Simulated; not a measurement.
# BiKS2, a composed functional: a self-consistent calculation at fixed positions

Program: an electronic-structure code (development build), plane waves with its own PAW datasets. The cell is a known structure type with other elements put in, at an estimated volume. It was generated, and needn't be a real material.

## Input

Lengths are in Å, energies in eV and positions fractional. Keys for the starting density, mixing and convergence are left out.

```yaml
crystal:
  lattice:
    - [4.191522, 0.0, 0.0]
    - [-2.095761, 3.629968, 0.0]
    - [-2.095761, 1.209986, 7.545117]
  atoms:
    - { symbol: Bi, position: [0.5, 0.5, 0.5] }
    - { symbol: K, position: [0.0, 0.0, 0.0] }
    - { symbol: S, position: [0.23852, 0.76148, 0.71556] }
    - { symbol: S, position: [0.76148, 0.23852, 0.28444] }
kpoints:
  mp_grid: { grid: [3, 3, 2], shift: [0, 0, 0] }
magnetization:
  spin_polarized: false
scf:
  occupations: { method: fermi_dirac }
hamiltonian:
  pseudopotentials: { kind: paw }
  xc:
    exchange: pbe
    correlation: pbe
    exx: [{ coeff: 0.304, omega: 0.676 }, { coeff: 0.086 }]
basis:
  ecutwfc: 420
```

## Result

The hybrid ran on the mesh above. Its free energy and density were then corrected to a 5×5×3 mesh, by adding the change that a PBE run showed between the two meshes.

- Free energy: -15747.0865 eV per cell, -3936.7716 eV per atom (its zero depends on the PAW datasets)
- Valence electrons: 36
- k-points at the start of the run: 8
- Spin: not polarised

Electrons near each atom are the smooth valence density's integral over a sphere (radii in Å: Bi 1.40, K 1.40, S 1.32). The spheres may overlap, only waves up to 11 Å⁻¹ are summed, and the values aren't ionic charges.

| Atom | Electrons |
|---|---|
| Bi 1 | 12.51 |
| K 2 | 7.84 |
| S 3 | 5.24 |
| S 4 | 5.24 |

Long-wave Fourier components of the smooth valence density, as the integral over the cell of the density times exp(-iG·r), in electrons:

| h k l | d, Å | Re | Im |
|---|---|---|---|
| 0 0 1 | 7.545 | -7.55 | 0.00 |
| 0 0 2 | 3.773 | 8.86 | 0.00 |
| 0 1 0 | 3.584 | -2.86 | 0.00 |
| 1 0 0 | 3.584 | -2.86 | 0.00 |
| 1 -1 -1 | 3.584 | -2.86 | 0.00 |
| 1 0 -1 | 3.457 | 8.06 | 0.00 |
| 1 -1 0 | 3.457 | 8.06 | 0.00 |
| 0 1 1 | 3.457 | 8.06 | 0.00 |
| 0 1 -1 | 3.055 | 18.4 | 0.00 |
| 1 0 1 | 3.055 | 18.4 | 0.00 |
| 1 -1 -2 | 3.055 | 18.4 | 0.00 |
| 1 0 -2 | 2.832 | -0.91 | 0.00 |
| 1 -1 1 | 2.832 | -0.91 | 0.00 |
| 0 1 2 | 2.832 | -0.91 | 0.00 |

This state isn't known to be the ground state.
